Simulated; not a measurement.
# Ge2Te2, r2SCAN: a self-consistent calculation at fixed positions

Program: an electronic-structure code (development build), plane waves with its own PAW datasets. The cell is strained, with displaced atoms. It was generated, and needn't be a real material.

## Input

Lengths are in Å, energies in eV and positions fractional. Keys for the starting density, mixing and convergence are left out.

```yaml
crystal:
  lattice:
    - [3.977172, 2.450458, 3.379229]
    - [-4.054067, 2.442841, 3.475154]
    - [-0.090088, -9.542433, 6.688041]
  atoms:
    - { symbol: Ge, position: [0.205939, 0.240867, 0.134076] }
    - { symbol: Ge, position: [0.214711, 0.245486, 0.613911] }
    - { symbol: Te, position: [0.740897, 0.695323, 0.380271] }
    - { symbol: Te, position: [0.807114, 0.787097, 0.893819] }
kpoints:
  mp_grid: { grid: [3, 3, 2], shift: [0.5, 0.0, 0.5] }
magnetization:
  spin_polarized: false
scf:
  occupations: { method: cold, width: 0.0474 }
  lower_state_search: "off"
hamiltonian:
  pseudopotentials: { kind: paw }
  xc: r2scan
basis:
  ecutwfc: 500
```

## Result

- Free energy: -22583.4153 eV per cell, -5645.8538 eV per atom (its zero depends on the PAW datasets)
- Energy extrapolated to zero smearing: -22583.4153 eV per cell
- Valence electrons: 60
- k-points at the start of the run: 9
- Spin: not polarised

Electrons near each atom are the smooth valence density's integral over a sphere (radii in Å: Ge 1.40, Te 1.40). The spheres may overlap, only waves up to 11 Å⁻¹ are summed, and the values aren't ionic charges.

| Atom | Electrons |
|---|---|
| Ge 1 | 12.09 |
| Ge 2 | 12.09 |
| Te 3 | 13.81 |
| Te 4 | 13.82 |

Long-wave Fourier components of the smooth valence density, as the integral over the cell of the density times exp(-iG·r), in electrons:

| h k l | d, Å | Re | Im |
|---|---|---|---|
| 0 0 1 | 11.651 | -0.33 | -2.20 |
| 0 1 0 | 5.865 | -0.45 | 2.04 |
| 0 0 2 | 5.826 | 4.48 | 2.97 |
| 1 0 0 | 5.758 | 10.1 | 2.99 |
| 0 1 1 | 5.250 | 5.36 | 6.75 |
| 0 1 -1 | 5.228 | 6.37 | -2.59 |
| 1 0 -1 | 5.198 | 3.93 | -1.48 |
| 1 0 1 | 5.127 | 4.79 | 3.84 |
| 1 1 0 | 4.210 | -41.7 | -4.34 |
| 0 1 2 | 4.144 | -43.4 | 0.88 |
| 1 0 -2 | 4.131 | 44.2 | 5.08 |
| 0 1 -2 | 4.123 | 43.9 | 5.36 |
| 1 0 2 | 4.061 | -42.0 | 1.02 |
| 1 -1 0 | 4.015 | 43.6 | -0.27 |

This state isn't known to be the ground state.
